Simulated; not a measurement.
# Ba2ZnWO6, r2SCAN: a self-consistent calculation at fixed positions

Program: an electronic-structure code (development build), plane waves with its own PAW datasets. The cell is a known structure type with other elements put in, at an estimated volume. It was generated, and needn't be a real material.

## Input

Lengths are in Å, energies in eV and positions fractional. Keys for the starting density, mixing and convergence are left out.

```yaml
crystal:
  lattice:
    - [0.0, 5.592021, 0.0]
    - [5.592021, 0.0, 0.0]
    - [2.796011, 2.796011, -4.339741]
  atoms:
    - { symbol: Ba, position: [0.75, 0.25, 0.5] }
    - { symbol: Ba, position: [0.25, 0.75, 0.5] }
    - { symbol: Zn, position: [0.0, 0.0, 0.0] }
    - { symbol: W, position: [0.5, 0.5, 0.0] }
    - { symbol: O, position: [0.238, 0.272, 0.0] }
    - { symbol: O, position: [0.272, 0.762, 0.0] }
    - { symbol: O, position: [0.762, 0.728, 0.0] }
    - { symbol: O, position: [0.728, 0.238, 0.0] }
    - { symbol: O, position: [0.28, 0.28, 0.44] }
    - { symbol: O, position: [0.72, 0.72, 0.56] }
kpoints:
  mp_grid: { grid: [4, 4, 4], shift: [0.0, 0.0, 0.0] }
magnetization:
  spin_polarized: false
scf:
  occupations: { method: fermi_dirac }
  lower_state_search: "off"
hamiltonian:
  pseudopotentials: { kind: paw }
  xc: r2scan
basis:
  ecutwfc: 500
```

## Result

- Free energy: -29074.6192 eV per cell, -2907.4619 eV per atom (its zero depends on the PAW datasets)
- Energy extrapolated to zero smearing: -29074.6192 eV per cell
- Valence electrons: 82
- k-points at the start of the run: 14
- Spin: not polarised

Electrons near each atom are the smooth valence density's integral over a sphere (radii in Å: Ba 1.40, Zn 1.40, W 1.40, O 0.95). The spheres may overlap, only waves up to 11 Å⁻¹ are summed, and the values aren't ionic charges.

| Atom | Electrons |
|---|---|
| Ba 1 | 7.39 |
| Ba 2 | 7.39 |
| Zn 3 | 11.57 |
| W 4 | 13.40 |
| O 5 | 5.77 |
| O 6 | 5.77 |
| O 7 | 5.77 |
| O 8 | 5.77 |
| O 9 | 5.77 |
| O 10 | 5.77 |

Long-wave Fourier components of the smooth valence density, as the integral over the cell of the density times exp(-iG·r), in electrons:

| h k l | d, Å | Re | Im |
|---|---|---|---|
| 0 1 0 | 4.701 | -2.84 | 0.00 |
| 0 1 1 | 4.701 | -2.84 | 0.00 |
| 1 0 0 | 4.701 | -2.84 | 0.00 |
| 1 0 1 | 4.701 | -2.84 | 0.00 |
| 0 0 1 | 4.340 | 19.5 | 0.00 |
| 1 1 1 | 3.954 | 18.4 | 0.00 |
| 1 -1 0 | 3.954 | 18.4 | 0.00 |
| 1 1 0 | 2.923 | 13.2 | 0.00 |
| 1 1 2 | 2.923 | 13.2 | 0.00 |
| 1 -1 1 | 2.923 | 13.2 | 0.00 |
| 1 -1 -1 | 2.923 | 13.2 | 0.00 |
| 0 2 1 | 2.796 | 12.4 | 0.00 |
| 2 0 1 | 2.796 | 12.4 | 0.00 |
| 0 1 2 | 2.570 | 5.70 | 0.00 |

This state isn't known to be the ground state.
